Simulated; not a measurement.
# CuEuO2, r2SCAN: a self-consistent calculation at fixed positions

Program: an electronic-structure code (development build), plane waves with its own PAW datasets. The cell is strained, with displaced atoms. It was generated, and needn't be a real material.

## Input

Lengths are in Å, energies in eV and positions fractional. Keys for the starting density, mixing and convergence are left out.

```yaml
crystal:
  lattice:
    - [1.887695, 3.221932, -0.06057]
    - [-1.795301, 3.168588, -0.093523]
    - [0.020856, -2.269627, 5.858264]
  atoms:
    - { symbol: Cu, position: [0.025116, 0.977338, 0.975467] }
    - { symbol: Eu, position: [0.493771, 0.523036, 0.49996] }
    - { symbol: O, position: [0.161108, 0.044011, 0.320577] }
    - { symbol: O, position: [0.890632, 0.89703, 0.69198] }
kpoints:
  mp_grid: { grid: [6, 6, 3], shift: [0.5, 0.0, 0.5] }
magnetization:
  spin_polarized: false
scf:
  occupations: { method: fermi_dirac }
  lower_state_search: standard
hamiltonian:
  pseudopotentials: { kind: paw }
  xc: r2scan
basis:
  ecutwfc: 500
```

## Result

- Free energy: -16545.0792 eV per cell, -4136.2698 eV per atom (its zero depends on the PAW datasets)
- Energy extrapolated to zero smearing: -16545.0763 eV per cell
- Valence electrons: 48
- k-points at the start of the run: 54
- Spin: not polarised

Electrons near each atom are the smooth valence density's integral over a sphere (radii in Å: Cu 1.40, Eu 1.40, O 0.95). The spheres may overlap, only waves up to 11 Å⁻¹ are summed, and the values aren't ionic charges.

| Atom | Electrons |
|---|---|
| Cu 1 | 19.24 |
| Eu 2 | 14.77 |
| O 3 | 5.70 |
| O 4 | 5.83 |

Long-wave Fourier components of the smooth valence density, as its integral over the cell times exp(-iG·r), in electrons:

| h k l | d, Å | Re | Im |
|---|---|---|---|
| 0 0 1 | 5.801 | -1.21 | 2.85 |
| 1 0 0 | 3.172 | 10.8 | -3.73 |
| 1 1 -1 | 3.167 | 12.1 | -0.98 |
| 0 1 0 | 3.077 | 13.0 | 5.03 |
| 1 0 -1 | 3.037 | 27.5 | -4.58 |
| 0 1 -1 | 3.000 | 24.5 | -1.42 |
| 1 1 0 | 2.950 | 26.1 | -1.16 |
| 0 0 2 | 2.901 | 17.0 | 4.87 |
| 1 1 -2 | 2.635 | 14.1 | -5.98 |
| 1 0 1 | 2.584 | 14.2 | 1.84 |
| 0 1 1 | 2.504 | 14.7 | 1.85 |
| 0 1 -2 | 2.383 | -1.60 | -2.94 |
| 1 0 -2 | 2.377 | -3.57 | -5.46 |
| 1 1 1 | 2.297 | -1.87 | 2.62 |

This state isn't known to be the ground state.
